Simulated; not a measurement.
# Ag2Se4Ga2, a composed functional: a self-consistent calculation at fixed positions

Program: an electronic-structure code (development build), plane waves with its own PAW datasets. The cell is a known structure type with other elements put in, at an estimated volume. It was generated, and needn't be a real material.

## Input

Lengths are in Å, energies in eV and positions fractional. Keys for the starting density, mixing and convergence are left out.

```yaml
crystal:
  lattice:
    - [0.0, 6.048714, 0.0]
    - [6.048714, 0.0, 0.0]
    - [3.024357, 3.024357, -5.742815]
  atoms:
    - { symbol: Ag, position: [0.0, 0.0, 0.0] }
    - { symbol: Ag, position: [0.75, 0.25, 0.5] }
    - { symbol: Se, position: [0.375, 0.385, 0.75] }
    - { symbol: Se, position: [0.615, 0.125, 0.25] }
    - { symbol: Se, position: [0.875, 0.865, 0.75] }
    - { symbol: Se, position: [0.135, 0.625, 0.25] }
    - { symbol: Ga, position: [0.5, 0.5, 0.0] }
    - { symbol: Ga, position: [0.25, 0.75, 0.5] }
kpoints:
  mp_grid: { grid: [2, 2, 2], shift: [0, 0, 0] }
magnetization:
  spin_polarized: false
scf:
  occupations: { method: fermi_dirac }
hamiltonian:
  pseudopotentials: { kind: paw }
  xc:
    exchange: pbe
    correlation: pbe
    exx: { coeff: 0.218, omega: 0.163 }
basis:
  ecutwfc: 420
```

## Result

The hybrid ran on the mesh above. Its free energy and density were then corrected to a 4×4×3 mesh, by adding the change that a PBE run showed between the two meshes.

- Free energy: -44638.9388 eV per cell, -5579.8674 eV per atom (its zero depends on the PAW datasets)
- Valence electrons: 128
- k-points at the start of the run: 4
- Spin: not polarised

Electrons near each atom are the smooth valence density's integral over a sphere (radii in Å: Ag 1.40, Se 1.40, Ga 1.40). The spheres may overlap, only waves up to 11 Å⁻¹ are summed, and the values aren't ionic charges.

| Atom | Electrons |
|---|---|
| Ag 1 | 18.13 |
| Ag 2 | 18.13 |
| Se 3 | 15.09 |
| Se 4 | 15.09 |
| Se 5 | 15.09 |
| Se 6 | 15.09 |
| Ga 7 | 11.88 |
| Ga 8 | 11.88 |

Long-wave Fourier components of the smooth valence density, as its integral over the cell times exp(-iG·r), in electrons:

| h k l | d, Å | Re | Im |
|---|---|---|---|
| 0 1 0 | 5.352 | 4.07 | -4.07 |
| 0 1 1 | 5.352 | 4.07 | 4.07 |
| 1 0 0 | 5.352 | 4.07 | 4.07 |
| 1 0 1 | 5.352 | 4.07 | -4.07 |
| 1 1 0 | 3.430 | 46.8 | 47.1 |
| 1 1 2 | 3.430 | 46.8 | -47.1 |
| 1 -1 1 | 3.430 | 46.8 | 47.1 |
| 1 -1 -1 | 3.430 | 46.8 | -47.1 |
| 0 1 2 | 3.235 | 5.09 | -5.09 |
| 0 1 -1 | 3.235 | 5.09 | 5.09 |
| 1 0 2 | 3.235 | 5.09 | 5.09 |
| 1 0 -1 | 3.235 | 5.09 | -5.09 |
| 0 2 1 | 3.024 | 0.03 | 0.00 |
| 2 0 1 | 3.024 | 0.03 | 0.00 |

This state isn't known to be the ground state.
